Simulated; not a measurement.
# Pb2Ti2O6, r2SCAN +U: a self-consistent calculation at fixed positions

Program: an electronic-structure code (development build), plane waves with its own PAW datasets. The cell matches entry 2107534 of the Crystallography Open Database, at 1.015 times its volume per atom.

## Input

Lengths are in Å, energies in eV and positions fractional. Keys for the starting density, mixing and convergence are left out.

```yaml
crystal:
  lattice:
    - [3.9937471, 3.9937471, 0.0]
    - [3.9937471, -3.9937471, 0.0]
    - [0.0, 0.0, 3.9937471]
  atoms:
    - { symbol: Pb, position: [0.0, 0.0, 0.0] }
    - { symbol: Pb, position: [0.5, 0.5, 0.0] }
    - { symbol: Ti, position: [0.0, 0.5, 0.5] }
    - { symbol: Ti, position: [0.5, 0.0, 0.5] }
    - { symbol: O, position: [0.25, 0.75, 0.5] }
    - { symbol: O, position: [0.75, 0.25, 0.5] }
    - { symbol: O, position: [0.25, 0.25, 0.5] }
    - { symbol: O, position: [0.75, 0.75, 0.5] }
    - { symbol: O, position: [0.0, 0.5, 0.0] }
    - { symbol: O, position: [0.5, 0.0, 0.0] }
kpoints:
  mp_grid: { grid: [3, 3, 5], shift: [0.5, 0.5, 0.0] }
magnetization:
  spin_polarized: true
scf:
  occupations: { method: gaussian, width: 0.0689 }
hamiltonian:
  pseudopotentials: { kind: paw }
  xc: r2scan
  hubbard:
    projectors: all-electron-ortho-atomic
    sites: [{ species: Ti, l: d, u_eff: 3.22 }]
basis:
  ecutwfc: 500
```

## Result

- Free energy: -32266.0864 eV per cell, -3226.6086 eV per atom (its zero depends on the PAW datasets)
- Energy extrapolated to zero smearing: -32266.0864 eV per cell
- Valence electrons: 88
- k-points at the start of the run: 9
- Spin: collinear, with every site's spin moment under 0.01 μB

Electrons near each atom are the smooth valence density's integral over a sphere (radii in Å: Pb 1.40, Ti 1.40, O 0.95). The spheres may overlap, only waves up to 11 Å⁻¹ are summed, and the values aren't ionic charges.

| Atom | Electrons |
|---|---|
| Pb 1 | 11.74 |
| Pb 2 | 11.74 |
| Ti 3 | 11.54 |
| Ti 4 | 11.54 |
| O 5 | 5.72 |
| O 6 | 5.72 |
| O 7 | 5.72 |
| O 8 | 5.72 |
| O 9 | 5.72 |
| O 10 | 5.72 |

Long-wave Fourier components of the smooth valence density, as its integral over the cell times exp(-iG·r), in electrons:

| h k l | d, Å | Re | Im |
|---|---|---|---|
| 0 0 1 | 3.994 | -8.58 | 0.00 |
| 1 1 0 | 3.994 | -8.59 | 0.00 |
| 1 -1 0 | 3.994 | -8.59 | 0.00 |
| 0 2 0 | 2.824 | 18.7 | 0.00 |
| 1 1 1 | 2.824 | 18.7 | 0.00 |
| 1 1 -1 | 2.824 | 18.7 | 0.00 |
| 1 -1 1 | 2.824 | 18.7 | 0.00 |
| 1 -1 -1 | 2.824 | 18.7 | 0.00 |
| 2 0 0 | 2.824 | 18.7 | 0.00 |
| 0 2 1 | 2.306 | 21.5 | 0.00 |
| 0 2 -1 | 2.306 | 21.5 | 0.00 |
| 2 0 1 | 2.306 | 21.5 | 0.00 |
| 2 0 -1 | 2.306 | 21.5 | 0.00 |
| 0 0 2 | 1.997 | 36.3 | 0.00 |

This state isn't known to be the ground state.
